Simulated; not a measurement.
# Lu2Al2O6, r2SCAN: a self-consistent calculation at fixed positions

Program: an electronic-structure code (development build), plane waves with its own PAW datasets. The cell is a known structure type with other elements put in, then strained and with its atoms displaced. It was generated, and needn't be a real material. It carries a charge of +1 e.

## Input

Lengths are in Å, energies in eV and positions fractional. Keys for the starting density, mixing and convergence are left out.

```yaml
crystal:
  lattice:
    - [1.800057, 3.135618, 0.005919]
    - [-1.819411, 3.146792, -0.001495]
    - [0.021195, 0.007301, 10.331886]
  atoms:
    - { symbol: Lu, position: [0.986533, 0.00104, 0.99568] }
    - { symbol: Lu, position: [0.028318, 0.993477, 0.503793] }
    - { symbol: Al, position: [0.328672, 0.288408, 0.256106] }
    - { symbol: Al, position: [0.633702, 0.691998, 0.742729] }
    - { symbol: O, position: [0.004739, 0.020596, 0.249905] }
    - { symbol: O, position: [0.995341, 0.939761, 0.7484] }
    - { symbol: O, position: [0.350166, 0.339861, 0.087335] }
    - { symbol: O, position: [0.701554, 0.630251, 0.569026] }
    - { symbol: O, position: [0.337586, 0.299606, 0.402674] }
    - { symbol: O, position: [0.685953, 0.669186, 0.911804] }
kpoints:
  mp_grid: { grid: [6, 6, 2], shift: [0.5, 0.0, 0.5] }
magnetization:
  spin_polarized: false
scf:
  occupations: { method: gaussian, width: 0.1543 }
  lower_state_search: "off"
hamiltonian:
  pseudopotentials: { kind: paw }
  xc: r2scan
total_charge: 1
basis:
  ecutwfc: 500
```

## Result

- Free energy: -34006.5642 eV per cell, -3400.6564 eV per atom (its zero depends on the PAW datasets)
- Energy extrapolated to zero smearing: -34006.5345 eV per cell
- Valence electrons: 91
- k-points at the start of the run: 36
- Spin: not polarised

Electrons near each atom are the smooth valence density's integral over a sphere (radii in Å: Lu 1.40, Al 1.40, O 0.95). The spheres may overlap, only waves up to 11 Å⁻¹ are summed, and the values aren't ionic charges.

| Atom | Electrons |
|---|---|
| Lu 1 | 22.89 |
| Lu 2 | 22.98 |
| Al 3 | 4.62 |
| Al 4 | 3.37 |
| O 5 | 5.66 |
| O 6 | 5.71 |
| O 7 | 5.79 |
| O 8 | 5.86 |
| O 9 | 5.92 |
| O 10 | 5.83 |

Long-wave Fourier components of the smooth valence density, as the integral over the cell of the density times exp(-iG·r), in electrons:

| h k l | d, Å | Re | Im |
|---|---|---|---|
| 0 0 1 | 10.332 | -0.41 | 0.32 |
| 0 0 2 | 5.166 | 39.1 | 1.07 |
| 0 0 3 | 3.444 | -0.55 | 2.83 |
| 0 1 0 | 3.145 | 34.4 | 0.81 |
| 1 1 0 | 3.141 | 33.3 | 0.11 |
| 1 0 0 | 3.128 | 35.1 | -0.73 |
| 0 1 -1 | 3.011 | 11.3 | -0.35 |
| 1 1 1 | 3.006 | 6.77 | 5.89 |
| 0 1 1 | 3.006 | -11.3 | -0.02 |
| 1 1 -1 | 3.004 | -5.26 | 4.07 |
| 1 0 1 | 2.997 | -9.71 | 6.31 |
| 1 0 -1 | 2.990 | 8.81 | 2.02 |
| 0 1 -2 | 2.689 | 20.1 | -0.97 |
| 1 1 2 | 2.686 | 20.5 | -4.88 |

This state isn't known to be the ground state.
